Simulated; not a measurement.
# Mn2O4, PBE +U: a self-consistent calculation at fixed positions

Program: an electronic-structure code (development build), plane waves with its own PAW datasets. The cell is a known structure type with other elements put in, at an estimated volume. It was generated, and needn't be a real material.

## Input

Lengths are in Å, energies in eV and positions fractional. Keys for the starting density, mixing and convergence are left out.

```yaml
crystal:
  lattice:
    - [4.37566117, 0.0, 0.0]
    - [0.0, 4.37566117, 0.0]
    - [0.0, 0.0, 2.87634821]
  atoms:
    - { symbol: Mn, position: [0.0, 0.0, 0.0], spin: 3.0 }
    - { symbol: Mn, position: [0.5, 0.5, 0.5], spin: -3.0 }
    - { symbol: O, position: [0.304, 0.304, 0.0] }
    - { symbol: O, position: [0.696, 0.696, 0.0] }
    - { symbol: O, position: [0.804, 0.196, 0.5] }
    - { symbol: O, position: [0.196, 0.804, 0.5] }
kpoints:
  mp_grid: { grid: [4, 4, 6], shift: [0.0, 0.0, 0.5] }
magnetization:
  spin_polarized: true
scf:
  occupations: { method: fermi_dirac, width: 0.0119 }
hamiltonian:
  pseudopotentials: { kind: paw }
  xc: pbe
  hubbard:
    projectors: all-electron-ortho-atomic
    sites: [{ species: Mn, l: d, u_eff: 3.65 }]
basis:
  ecutwfc: 420
```

## Result

- Free energy: -10062.5166 eV per cell, -1677.0861 eV per atom (its zero depends on the PAW datasets)
- Energy extrapolated to zero smearing: -10062.5166 eV per cell
- Valence electrons: 54
- k-points at the start of the run: 21
- Spin: collinear
- Total spin moment of the cell: about 0.0 μB

Electrons near each atom are the smooth valence density's integral over a sphere (radii in Å: Mn 1.40, O 0.95). The spheres may overlap, only waves up to 11 Å⁻¹ are summed, and the values aren't ionic charges. The spin moments are the program's own, from other spheres that don't overlap.

| Atom | Electrons | Spin moment, μB |
|---|---|---|
| Mn 1 | 15.94 | 2.52 |
| Mn 2 | 15.94 | -2.52 |
| O 3 | 5.77 | -0.01 |
| O 4 | 5.77 | -0.01 |
| O 5 | 5.77 | 0.01 |
| O 6 | 5.77 | 0.01 |

Long-wave Fourier components of the smooth valence density, as its integral over the cell times exp(-iG·r), in electrons:

| h k l | d, Å | Re | Im |
|---|---|---|---|
| 1 1 0 | 3.094 | 22.5 | 0.00 |
| 1 -1 0 | 3.094 | 22.5 | 0.00 |
| 0 1 1 | 2.404 | 12.5 | 0.00 |
| 0 1 -1 | 2.404 | 12.5 | 0.00 |
| 1 0 1 | 2.404 | 12.5 | 0.00 |
| 1 0 -1 | 2.404 | 12.5 | 0.00 |
| 0 2 0 | 2.188 | 5.71 | 0.00 |
| 2 0 0 | 2.188 | 5.71 | 0.00 |
| 1 1 1 | 2.107 | -11.6 | 0.00 |
| 1 1 -1 | 2.107 | -11.6 | 0.00 |
| 1 -1 1 | 2.107 | 11.6 | 0.00 |
| 1 -1 -1 | 2.107 | 11.6 | 0.00 |
| 1 2 0 | 1.957 | 6.99 | 0.00 |
| 1 -2 0 | 1.957 | -6.99 | 0.00 |

This state isn't known to be the ground state.
